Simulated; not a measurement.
# Ca4I2P2, PBE: a self-consistent calculation at fixed positions

Program: an electronic-structure code (development build), plane waves with its own PAW datasets. The cell is strained, with displaced atoms. It was generated, and needn't be a real material.

## Input

Lengths are in Å, energies in eV and positions fractional. Keys for the starting density, mixing and convergence are left out.

```yaml
crystal:
  lattice:
    - [6.603213, 3.764355, 0.115458]
    - [-2.251106, 3.851019, -0.005214]
    - [-2.122542, 1.347567, 7.478124]
  atoms:
    - { symbol: Ca, position: [0.125081, 0.559557, 0.682491] }
    - { symbol: Ca, position: [0.579565, 0.217654, 0.706795] }
    - { symbol: Ca, position: [0.393874, 0.814493, 0.285095] }
    - { symbol: Ca, position: [0.858606, 0.347036, 0.27602] }
    - { symbol: I, position: [0.014025, 0.966895, 0.005393] }
    - { symbol: I, position: [0.487409, 0.498036, 0.973451] }
    - { symbol: P, position: [0.253752, 0.271576, 0.474134] }
    - { symbol: P, position: [0.700495, 0.716988, 0.55872] }
kpoints:
  mp_grid: { grid: [3, 4, 3], shift: [0.5, 0.0, 0.0] }
magnetization:
  spin_polarized: false
scf:
  occupations: { method: fermi_dirac }
hamiltonian:
  pseudopotentials: { kind: paw }
  xc: pbe
basis:
  ecutwfc: 420
```

## Result

- Free energy: -23813.8445 eV per cell, -2976.7306 eV per atom (its zero depends on the PAW datasets)
- Energy extrapolated to zero smearing: -23813.8440 eV per cell
- Valence electrons: 84
- k-points at the start of the run: 19
- Spin: not polarised

Electrons near each atom are the smooth valence density's integral over a sphere (radii in Å: Ca 1.40, I 1.40, P 1.39). The spheres may overlap, only waves up to 11 Å⁻¹ are summed, and the values aren't ionic charges.

| Atom | Electrons |
|---|---|
| Ca 1 | 8.40 |
| Ca 2 | 8.63 |
| Ca 3 | 8.42 |
| Ca 4 | 8.28 |
| I 5 | 15.13 |
| I 6 | 15.18 |
| P 7 | 4.46 |
| P 8 | 4.43 |

Long-wave Fourier components of the smooth valence density, as the integral over the cell of the density times exp(-iG·r), in electrons:

| h k l | d, Å | Re | Im |
|---|---|---|---|
| 1 0 0 | 7.529 | -4.36 | -3.44 |
| 0 0 1 | 7.497 | 12.5 | 2.22 |
| 1 0 -1 | 5.720 | 0.86 | 3.16 |
| 1 0 1 | 4.982 | 2.26 | -4.24 |
| 0 1 0 | 4.278 | -7.85 | -1.23 |
| 0 1 1 | 4.273 | 6.88 | -3.06 |
| 1 -1 -1 | 3.798 | 18.2 | -8.54 |
| 1 1 0 | 3.766 | 21.5 | 1.31 |
| 2 0 0 | 3.765 | 22.4 | -1.07 |
| 0 0 2 | 3.749 | 5.91 | -1.31 |
| 1 -1 0 | 3.675 | 6.27 | -0.90 |
| 1 1 1 | 3.639 | 4.79 | -1.19 |
| 2 0 -1 | 3.566 | 2.90 | -1.54 |
| 1 0 -2 | 3.556 | 1.63 | 2.16 |

This state isn't known to be the ground state.
